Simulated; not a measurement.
# Br2Li2O4H8, PBE: a self-consistent calculation at fixed positions

Program: an electronic-structure code (development build), plane waves with its own PAW datasets. The cell is strained, with displaced atoms. It was generated, and needn't be a real material.

## Input

Lengths are in Å, energies in eV and positions fractional. Keys for the starting density, mixing and convergence are left out.

```yaml
crystal:
  lattice:
    - [5.223858, 0.049084, -0.005051]
    - [2.661854, 5.7922, -0.002012]
    - [0.893597, 2.697737, 5.673377]
  atoms:
    - { symbol: Br, position: [0.257566, 0.123255, 0.233425] }
    - { symbol: Br, position: [0.748187, 0.875383, 0.763196] }
    - { symbol: Li, position: [0.301914, 0.375771, 0.491916] }
    - { symbol: Li, position: [0.686199, 0.623937, 0.518488] }
    - { symbol: O, position: [0.987278, 0.719548, 0.289687] }
    - { symbol: O, position: [0.012742, 0.276118, 0.707633] }
    - { symbol: O, position: [0.612336, 0.485826, 0.287831] }
    - { symbol: O, position: [0.384989, 0.517221, 0.705447] }
    - { symbol: H, position: [0.981187, 0.862579, 0.315276] }
    - { symbol: H, position: [0.017144, 0.145141, 0.678669] }
    - { symbol: H, position: [0.808496, 0.368498, 0.298742] }
    - { symbol: H, position: [0.197724, 0.626955, 0.690817] }
    - { symbol: H, position: [0.592203, 0.61737, 0.143159] }
    - { symbol: H, position: [0.409017, 0.381435, 0.862283] }
    - { symbol: H, position: [0.974574, 0.777544, 0.13755] }
    - { symbol: H, position: [0.031183, 0.218339, 0.871802] }
kpoints:
  mp_grid: { grid: [4, 4, 3], shift: [0.0, 0.0, 0.5] }
magnetization:
  spin_polarized: false
scf:
  occupations: { method: gaussian, width: 0.2062 }
  lower_state_search: "off"
hamiltonian:
  pseudopotentials: { kind: paw }
  xc: pbe
basis:
  ecutwfc: 420
```

## Result

- Free energy: -8380.2985 eV per cell, -523.7687 eV per atom (its zero depends on the PAW datasets)
- Energy extrapolated to zero smearing: -8380.2985 eV per cell
- Valence electrons: 52
- k-points at the start of the run: 26
- Spin: not polarised

Electrons near each atom are the smooth valence density's integral over a sphere (radii in Å: Br 1.40, Li 1.40, O 0.95, H 0.66). The spheres may overlap, only waves up to 11 Å⁻¹ are summed, and the values aren't ionic charges.

| Atom | Electrons |
|---|---|
| Br 1 | 6.11 |
| Br 2 | 6.12 |
| Li 3 | 3.16 |
| Li 4 | 3.12 |
| O 5 | 6.11 |
| O 6 | 6.10 |
| O 7 | 6.08 |
| O 8 | 6.08 |
| H 9 | 1.01 |
| H 10 | 1.18 |
| H 11 | 1.06 |
| H 12 | 1.20 |
| H 13 | 1.22 |
| H 14 | 1.05 |
| H 15 | 1.35 |
| H 16 | 1.11 |

Long-wave Fourier components of the smooth valence density, as its integral over the cell times exp(-iG·r), in electrons:

| h k l | d, Å | Re | Im |
|---|---|---|---|
| 0 0 1 | 5.674 | -8.74 | 0.01 |
| 0 1 0 | 5.211 | -9.74 | 0.09 |
| 0 1 1 | 5.069 | 10.4 | 0.04 |
| 1 0 0 | 4.719 | 2.65 | -0.13 |
| 1 1 0 | 4.540 | -1.14 | -0.03 |
| 1 1 1 | 4.272 | -2.87 | 0.03 |
| 1 0 -1 | 3.733 | -0.34 | 0.04 |
| 1 0 1 | 3.532 | 1.40 | 0.25 |
| 0 1 -1 | 3.213 | 0.98 | -0.11 |
| 1 2 1 | 3.115 | 2.76 | -0.01 |
| 0 1 2 | 3.114 | -0.24 | 0.19 |
| 1 1 -1 | 3.096 | 0.05 | -0.11 |
| 1 -1 -1 | 2.977 | 17.2 | -0.64 |
| 1 -1 0 | 2.949 | 13.7 | 0.19 |

This state isn't known to be the ground state.
